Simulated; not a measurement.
# Al4Ti4Cu8, a composed functional: a self-consistent calculation at fixed positions

Program: an electronic-structure code (development build), plane waves with its own PAW datasets. The cell is a slab in vacuum. It was generated, and needn't be a real material.

## Input

Lengths are in Å, energies in eV and positions fractional. Keys for the starting density, mixing and convergence are left out.

```yaml
crystal:
  lattice:
    - [4.184853, 0.0, 0.0]
    - [2.351603, -3.580238, 0.0]
    - [0.0, 0.0, 22.40894]
  atoms:
    - { symbol: Al, position: [0.044683, 0.052952, 0.024506] }
    - { symbol: Al, position: [0.419063, 0.367662, 0.183309] }
    - { symbol: Al, position: [0.810449, 0.690664, 0.344999] }
    - { symbol: Al, position: [0.177429, 0.016836, 0.507229] }
    - { symbol: Ti, position: [0.740814, 0.691366, 0.105423] }
    - { symbol: Ti, position: [0.102054, 0.030631, 0.260182] }
    - { symbol: Ti, position: [0.491889, 0.3461, 0.426129] }
    - { symbol: Ti, position: [0.874857, 0.67931, 0.588737] }
    - { symbol: Cu, position: [0.422311, 0.358563, 0.059271] }
    - { symbol: Cu, position: [0.770139, 0.696342, 0.224106] }
    - { symbol: Cu, position: [0.16429, 0.001278, 0.384942] }
    - { symbol: Cu, position: [0.523738, 0.349631, 0.549322] }
    - { symbol: Cu, position: [0.088387, 0.029816, 0.143086] }
    - { symbol: Cu, position: [0.449158, 0.360449, 0.306426] }
    - { symbol: Cu, position: [0.828313, 0.696702, 0.469429] }
    - { symbol: Cu, position: [0.221791, 0.994745, 0.625152] }
kpoints:
  mp_grid: { grid: [5, 5, 1], shift: [0.0, 0.5, 0.0] }
magnetization:
  spin_polarized: false
scf:
  occupations: { method: fermi_dirac }
  lower_state_search: "off"
hamiltonian:
  pseudopotentials: { kind: paw }
  xc: { exchange: r2scan, correlation: pbe }
basis:
  ecutwfc: 500
```

## Result

- Free energy: -65222.2673 eV per cell, -4076.3917 eV per atom (its zero depends on the PAW datasets)
- Energy extrapolated to zero smearing: -65222.1414 eV per cell
- Valence electrons: 212
- k-points at the start of the run: 13
- Spin: not polarised

Electrons near each atom are the smooth valence density's integral over a sphere (radii in Å: Al 1.40, Ti 1.40, Cu 1.40). The spheres may overlap, only waves up to 11 Å⁻¹ are summed, and the values aren't ionic charges.

| Atom | Electrons |
|---|---|
| Al 1 | 1.98 |
| Al 2 | 2.37 |
| Al 3 | 2.34 |
| Al 4 | 2.37 |
| Ti 5 | 10.94 |
| Ti 6 | 10.97 |
| Ti 7 | 10.95 |
| Ti 8 | 10.88 |
| Cu 9 | 18.75 |
| Cu 10 | 18.89 |
| Cu 11 | 18.84 |
| Cu 12 | 18.79 |
| Cu 13 | 18.91 |
| Cu 14 | 18.83 |
| Cu 15 | 18.85 |
| Cu 16 | 18.45 |

Long-wave Fourier components of the smooth valence density, as its integral over the cell times exp(-iG·r), in electrons:

| h k l | d, Å | Re | Im |
|---|---|---|---|
| 0 0 1 | 22.409 | -50.8 | -78.5 |
| 0 0 2 | 11.204 | 18.2 | -39.9 |
| 0 0 3 | 7.470 | -7.40 | 3.43 |
| 0 0 4 | 5.602 | -20.2 | -23.0 |
| 0 0 5 | 4.482 | 7.69 | -18.4 |
| 0 0 6 | 3.735 | -30.6 | 12.2 |
| 1 1 0 | 3.725 | 6.65 | 0.76 |
| 1 1 1 | 3.675 | 0.35 | -3.66 |
| 1 1 -1 | 3.675 | -1.56 | 3.38 |
| 0 1 0 | 3.580 | 4.86 | -3.38 |
| 0 1 1 | 3.535 | -2.77 | -4.58 |
| 0 1 -1 | 3.535 | -1.11 | -3.86 |
| 1 1 2 | 3.535 | -13.6 | 28.7 |
| 1 1 -2 | 3.535 | 10.3 | 19.3 |

This state isn't known to be the ground state.
